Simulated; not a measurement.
# CuCrS2, PBEsol: a self-consistent calculation at fixed positions

Program: an electronic-structure code (development build), plane waves with its own PAW datasets. The cell is strained, with displaced atoms. It was generated, and needn't be a real material.

## Input

Lengths are in Å, energies in eV and positions fractional. Keys for the starting density, mixing and convergence are left out.

```yaml
crystal:
  lattice:
    - [1.754397, 3.032643, 0.001621]
    - [-1.743365, 3.026274, -0.00399]
    - [0.00635, -2.022083, 6.266883]
  atoms:
    - { symbol: Cu, position: [0.173443, 0.095586, 0.435095], spin: 1, spin_axis: [1.0, 0.0, 0.0] }
    - { symbol: Cr, position: [0.962488, 0.015578, 0.00458], spin: 3, spin_axis: [1.0, 0.0, 0.0] }
    - { symbol: S, position: [0.305137, 0.371383, 0.820715] }
    - { symbol: S, position: [0.737961, 0.788302, 0.176261] }
kpoints:
  mp_grid: { grid: [6, 6, 3], shift: [0.0, 0.5, 0.0] }
magnetization:
  noncollinear: true
  spin_orbit: false
  spin_spiral: { q: [-0.408, -0.111, -0.059] }
scf:
  occupations: { method: gaussian, width: 0.0169 }
hamiltonian:
  pseudopotentials: { kind: paw }
  xc: pbesol
basis:
  ecutwfc: 420
```

## Result

- Free energy: -11708.1641 eV per cell, -2927.0410 eV per atom (its zero depends on the PAW datasets)
- Energy extrapolated to zero smearing: -11708.1641 eV per cell
- Valence electrons: 45
- k-points at the start of the run: 54
- Spin: spinor wavefunctions

Electrons near each atom are the smooth valence density's integral over a sphere (radii in Å: Cu 1.40, Cr 1.40, S 1.32). The spheres may overlap, only waves up to 11 Å⁻¹ are summed, and the values aren't ionic charges. The spin moments are the program's own, under a smooth weight round each atom that overlaps its neighbours', so an atom can show some of a neighbour's spin and they needn't add up to the total. Each is in the spiral's frame at its atom.

| Atom | Electrons | Spin moment (x, y, z), μB |
|---|---|---|
| Cu 1 | 18.27 | 0.03, 0.01, 0.00 |
| Cr 2 | 14.21 | 2.04, -0.01, 0.00 |
| S 3 | 5.56 | 0.06, -0.03, 0.00 |
| S 4 | 5.69 | 0.09, -0.05, 0.00 |

Long-wave Fourier components of the smooth valence density, as the integral over the cell of the density times exp(-iG·r), in electrons:

| h k l | d, Å | Re | Im |
|---|---|---|---|
| 0 0 1 | 6.266 | 0.66 | -7.30 |
| 0 0 2 | 3.133 | 16.3 | 10.2 |
| 1 0 0 | 2.996 | 14.8 | -10.5 |
| 1 1 -1 | 2.991 | 16.6 | 14.1 |
| 0 1 0 | 2.985 | 20.1 | -8.46 |
| 1 0 -1 | 2.885 | 3.10 | 17.4 |
| 1 1 0 | 2.883 | 3.90 | -10.3 |
| 0 1 -1 | 2.882 | -2.63 | 13.8 |
| 1 0 1 | 2.552 | 0.62 | 9.79 |
| 1 1 -2 | 2.547 | 0.02 | -8.30 |
| 0 1 1 | 2.540 | -2.46 | 0.19 |
| 0 1 -2 | 2.360 | 8.18 | -12.0 |
| 1 0 -2 | 2.358 | 1.29 | -9.47 |
| 1 1 1 | 2.358 | 2.13 | 14.7 |

This state isn't known to be the ground state.
